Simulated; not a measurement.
# ScF6Cd2K, a composed functional: a self-consistent calculation at fixed positions

Program: an electronic-structure code (development build), plane waves with its own PAW datasets. The cell is a known structure type with other elements put in, at an estimated volume. It was generated, and needn't be a real material.

## Input

Lengths are in Å, energies in eV and positions fractional. Keys for the starting density, mixing and convergence are left out.

```yaml
crystal:
  lattice:
    - [0.0, 5.880964, 0.0]
    - [5.880964, 0.0, 0.0]
    - [2.940482, 2.940482, -4.164528]
  atoms:
    - { symbol: Sc, position: [0.0, 0.0, 0.0] }
    - { symbol: F, position: [0.221, 0.221, 0.558] }
    - { symbol: F, position: [0.779, 0.779, 0.442] }
    - { symbol: F, position: [0.243, 0.196, 0.0] }
    - { symbol: F, position: [0.196, 0.757, 0.0] }
    - { symbol: F, position: [0.757, 0.804, 0.0] }
    - { symbol: F, position: [0.804, 0.243, 0.0] }
    - { symbol: Cd, position: [0.25, 0.75, 0.5] }
    - { symbol: Cd, position: [0.75, 0.25, 0.5] }
    - { symbol: K, position: [0.5, 0.5, 0.0] }
kpoints:
  mp_grid: { grid: [2, 2, 3], shift: [0, 0, 0] }
magnetization:
  spin_polarized: false
scf:
  occupations: { method: cold, width: 0.0176 }
hamiltonian:
  pseudopotentials: { kind: paw }
  xc: { preset: r2scan0, exx: 0.057 }
basis:
  ecutwfc: 500
```

## Result

The hybrid ran on the mesh above. Its free energy and density were then corrected to a 4×4×4 mesh, by adding the change that an r2SCAN run showed between the two meshes.

- Free energy: -25084.2353 eV per cell, -2508.4235 eV per atom (its zero depends on the PAW datasets)
- Valence electrons: 102
- k-points at the start of the run: 8
- Spin: not polarised

Electrons near each atom are the smooth valence density's integral over a sphere (radii in Å: Sc 1.40, F 0.96, Cd 1.40, K 1.40). The spheres may overlap, only waves up to 11 Å⁻¹ are summed, and the values aren't ionic charges.

| Atom | Electrons |
|---|---|
| Sc 1 | 12.04 |
| F 2 | 6.81 |
| F 3 | 6.81 |
| F 4 | 6.81 |
| F 5 | 6.81 |
| F 6 | 6.81 |
| F 7 | 6.81 |
| Cd 8 | 18.39 |
| Cd 9 | 18.39 |
| K 10 | 8.11 |

Long-wave Fourier components of the smooth valence density, as its integral over the cell times exp(-iG·r), in electrons:

| h k l | d, Å | Re | Im |
|---|---|---|---|
| 0 1 0 | 4.804 | 8.68 | 0.00 |
| 0 1 1 | 4.804 | 8.67 | 0.00 |
| 1 0 0 | 4.804 | 8.67 | 0.00 |
| 1 0 1 | 4.804 | 8.68 | 0.00 |
| 0 0 1 | 4.165 | -4.06 | 0.00 |
| 1 1 1 | 4.159 | -4.50 | 0.00 |
| 1 -1 0 | 4.159 | -4.50 | 0.00 |
| 1 1 0 | 2.943 | 27.9 | 0.00 |
| 1 1 2 | 2.943 | 27.9 | 0.00 |
| 1 -1 1 | 2.943 | 27.9 | 0.00 |
| 1 -1 -1 | 2.943 | 27.9 | 0.00 |
| 0 2 1 | 2.941 | 29.3 | 0.00 |
| 2 0 1 | 2.941 | 29.3 | 0.00 |
| 0 1 2 | 2.511 | -0.25 | 0.00 |

This state isn't known to be the ground state.
